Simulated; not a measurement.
# Ir2CSiBCe, PBE +U: a self-consistent calculation at fixed positions

Program: an electronic-structure code (development build), plane waves with its own PAW datasets. The cell is a crystal's, with a point defect. It was generated, and needn't be a real material.

## Input

Lengths are in Å, energies in eV and positions fractional. Keys for the starting density, mixing and convergence are left out.

```yaml
crystal:
  lattice:
    - [-0.034553, 4.024531, -0.011188]
    - [4.00725, -0.034553, -0.004678]
    - [1.992642, 2.010042, -5.381144]
  atoms:
    - { symbol: Ir, position: [0.807721, 0.249226, 0.469712] }
    - { symbol: Ir, position: [0.182708, 0.709898, 0.523564] }
    - { symbol: C, position: [0.006408, 0.94988, 0.016291] }
    - { symbol: Si, position: [0.158297, 0.137572, 0.680855] }
    - { symbol: B, position: [0.846814, 0.8021, 0.287707] }
    - { symbol: Ce, position: [0.472663, 0.50471, 0.022344] }
kpoints:
  mp_grid: { grid: [5, 5, 4], shift: [0.0, 0.0, 0.5] }
magnetization:
  spin_polarized: true
scf:
  occupations: { method: fermi_dirac }
hamiltonian:
  pseudopotentials: { kind: paw }
  xc: pbe
  hubbard:
    projectors: all-electron-ortho-atomic
    sites: [{ species: Ce, l: f, u_eff: 6.6 }]
basis:
  ecutwfc: 420
```

## Result

- Free energy: -31489.6862 eV per cell, -5248.2810 eV per atom (its zero depends on the PAW datasets)
- Energy extrapolated to zero smearing: -31489.6584 eV per cell
- Valence electrons: 57
- k-points at the start of the run: 50
- Spin: collinear
- Total spin moment of the cell: about 1.0 μB

Electrons near each atom are the smooth valence density's integral over a sphere (radii in Å: Ir 1.40, C 1.06, Si 1.40, B 1.15, Ce 1.40). The spheres may overlap, only waves up to 11 Å⁻¹ are summed, and the values aren't ionic charges. The spin moments are the program's own, from other spheres that don't overlap.

| Atom | Electrons | Spin moment, μB |
|---|---|---|
| Ir 1 | 16.49 | -0.01 |
| Ir 2 | 16.53 | 0.00 |
| C 3 | 4.11 | 0.00 |
| Si 4 | 5.25 | 0.00 |
| B 5 | 3.44 | 0.00 |
| Ce 6 | 9.30 | 0.95 |

Eigenvalues of the Hubbard occupation matrices (spin up; spin down):

- Ce 6 4f: 0.00 0.00 0.01 0.01 0.01 0.01 0.99; 0.00 0.00 0.01 0.01 0.01 0.01 0.01

Long-wave Fourier components of the smooth valence density, as its integral over the cell times exp(-iG·r), in electrons:

| h k l | d, Å | Re | Im |
|---|---|---|---|
| 0 0 1 | 5.373 | -17.9 | -1.93 |
| 1 0 1 | 3.776 | -6.57 | -0.69 |
| 1 0 0 | 3.762 | 8.02 | -0.98 |
| 0 1 1 | 3.757 | -2.10 | 2.22 |
| 0 1 0 | 3.751 | -4.68 | 1.09 |
| 1 -1 0 | 2.864 | -9.80 | 1.38 |
| 1 1 1 | 2.815 | -8.92 | -2.06 |
| 0 0 2 | 2.687 | 20.8 | -0.96 |
| 1 0 2 | 2.683 | -2.39 | -0.52 |
| 0 1 2 | 2.674 | 0.78 | 1.16 |
| 1 0 -1 | 2.668 | -12.5 | -0.75 |
| 0 1 -1 | 2.667 | 1.55 | 0.98 |
| 1 -1 1 | 2.530 | 20.6 | -2.29 |
| 1 -1 -1 | 2.525 | 19.4 | -0.69 |

This state isn't known to be the ground state. An open f shell has many self-consistent states, and a run often ends in a higher one.
